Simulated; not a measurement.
# GeBr2, a composed functional: a self-consistent calculation at fixed positions

Program: an electronic-structure code (development build), plane waves with its own PAW datasets. The cell is a known structure type with other elements put in, at an estimated volume, with no exact symmetry. It was generated, and needn't be a real material.

## Input

Lengths are in Å, energies in eV and positions fractional. Keys for the starting density, mixing and convergence are left out.

```yaml
crystal:
  lattice:
    - [3.90522505, 0.09142205, -0.04931609]
    - [-1.87343812, 3.33245138, 0.11223117]
    - [-0.08102757, 0.16614643, 6.10358467]
  atoms:
    - { symbol: Ge, position: [0.051958, 0.959917, 0.995356] }
    - { symbol: Br, position: [0.265134, 0.647123, 0.214255] }
    - { symbol: Br, position: [0.625468, 0.399961, 0.789953] }
kpoints:
  mp_grid: { grid: [5, 5, 3], shift: [0.5, 0.0, 0.5] }
magnetization:
  spin_polarized: false
scf:
  occupations: { method: fermi_dirac }
  lower_state_search: "off"
hamiltonian:
  pseudopotentials: { kind: paw }
  xc: { exchange: r2scan, correlation: pbesol }
basis:
  ecutwfc: 500
```

## Result

- Free energy: -9906.4097 eV per cell, -3302.1366 eV per atom (its zero depends on the PAW datasets)
- Energy extrapolated to zero smearing: -9906.4096 eV per cell
- Valence electrons: 28
- k-points at the start of the run: 38
- Spin: not polarised

Electrons near each atom are the smooth valence density's integral over a sphere (radii in Å: Ge 1.40, Br 1.40). The spheres may overlap, only waves up to 11 Å⁻¹ are summed, and the values aren't ionic charges.

| Atom | Electrons |
|---|---|
| Ge 1 | 13.19 |
| Br 2 | 6.34 |
| Br 3 | 6.28 |

Long-wave Fourier components of the smooth valence density, as its integral over the cell times exp(-iG·r), in electrons:

| h k l | d, Å | Re | Im |
|---|---|---|---|
| 0 0 1 | 6.096 | 15.1 | 0.34 |
| 1 0 0 | 3.449 | 6.92 | -4.22 |
| 0 1 0 | 3.372 | 5.02 | 3.21 |
| 1 -1 0 | 3.309 | 6.47 | -6.41 |
| 0 0 2 | 3.048 | 4.52 | 0.69 |
| 0 1 1 | 3.020 | 12.3 | 2.09 |
| 1 0 1 | 3.006 | 3.90 | -4.64 |
| 1 0 -1 | 2.998 | 13.3 | -1.67 |
| 1 -1 -1 | 2.971 | 3.07 | -8.10 |
| 0 1 -1 | 2.885 | 4.68 | 2.67 |
| 1 -1 1 | 2.849 | 11.8 | -2.66 |
| 0 1 2 | 2.324 | 10.8 | 1.97 |
| 1 -1 -2 | 2.300 | 6.22 | -5.05 |
| 1 0 2 | 2.287 | 7.68 | -2.16 |

This state isn't known to be the ground state.
